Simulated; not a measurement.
# Nb3Mn3Si3, PBE: a self-consistent calculation at fixed positions

Program: an electronic-structure code (development build), plane waves with its own PAW datasets. The cell matches entry 1008919 of the Crystallography Open Database, at 0.998 times its volume per atom.

## Input

Lengths are in Å, energies in eV and positions fractional. Keys for the starting density, mixing and convergence are left out.

```yaml
crystal:
  lattice:
    - [6.411801, 0.0, 0.0]
    - [-3.2059, 5.552784, 0.0]
    - [0.0, 0.0, 3.550675]
  atoms:
    - { symbol: Nb, position: [0.589, 0.0, 0.5] }
    - { symbol: Nb, position: [0.411, 0.411, 0.5] }
    - { symbol: Nb, position: [0.0, 0.589, 0.5] }
    - { symbol: Mn, position: [0.242, 0.0, 0.0] }
    - { symbol: Mn, position: [0.758, 0.758, 0.0] }
    - { symbol: Mn, position: [0.0, 0.242, 0.0] }
    - { symbol: Si, position: [0.3333, 0.6667, 0.0] }
    - { symbol: Si, position: [0.6667, 0.3333, 0.0] }
    - { symbol: Si, position: [0.0, 0.0, 0.5] }
kpoints:
  mp_grid: { grid: [3, 3, 5], shift: [0.0, 0.0, 0.0] }
magnetization:
  spin_polarized: false
scf:
  occupations: { method: fermi_dirac }
  lower_state_search: "off"
hamiltonian:
  pseudopotentials: { kind: paw }
  xc: pbe
basis:
  ecutwfc: 420
```

## Result

- Free energy: -27265.8128 eV per cell, -3029.5348 eV per atom (its zero depends on the PAW datasets)
- Energy extrapolated to zero smearing: -27265.6677 eV per cell
- Valence electrons: 96
- k-points at the start of the run: 12
- Spin: not polarised

Electrons near each atom are the smooth valence density's integral over a sphere (radii in Å: Nb 1.40, Mn 1.40, Si 1.40). The spheres may overlap, only waves up to 11 Å⁻¹ are summed, and the values aren't ionic charges.

| Atom | Electrons |
|---|---|
| Nb 1 | 11.41 |
| Nb 2 | 11.41 |
| Nb 3 | 11.41 |
| Mn 4 | 14.97 |
| Mn 5 | 14.97 |
| Mn 6 | 14.97 |
| Si 7 | 3.95 |
| Si 8 | 3.95 |
| Si 9 | 4.20 |

Long-wave Fourier components of the smooth valence density, as its integral over the cell times exp(-iG·r), in electrons:

| h k l | d, Å | Re | Im |
|---|---|---|---|
| 0 1 0 | 5.553 | 7.38 | 0.00 |
| 1 0 0 | 5.553 | 7.38 | 0.00 |
| 1 -1 0 | 5.553 | 7.38 | 0.00 |
| 0 0 1 | 3.551 | 12.0 | 0.00 |
| 1 1 0 | 3.206 | -14.9 | -6.37 |
| 1 -2 0 | 3.206 | -14.9 | -6.37 |
| 2 -1 0 | 3.206 | -14.9 | 6.37 |
| 0 1 1 | 2.991 | 14.0 | 0.00 |
| 0 1 -1 | 2.991 | 14.0 | 0.00 |
| 1 0 1 | 2.991 | 14.0 | 0.00 |
| 1 0 -1 | 2.991 | 14.0 | 0.00 |
| 1 -1 1 | 2.991 | 14.0 | 0.00 |
| 1 -1 -1 | 2.991 | 14.0 | 0.00 |
| 0 2 0 | 2.776 | 1.72 | 0.00 |

This state isn't known to be the ground state.
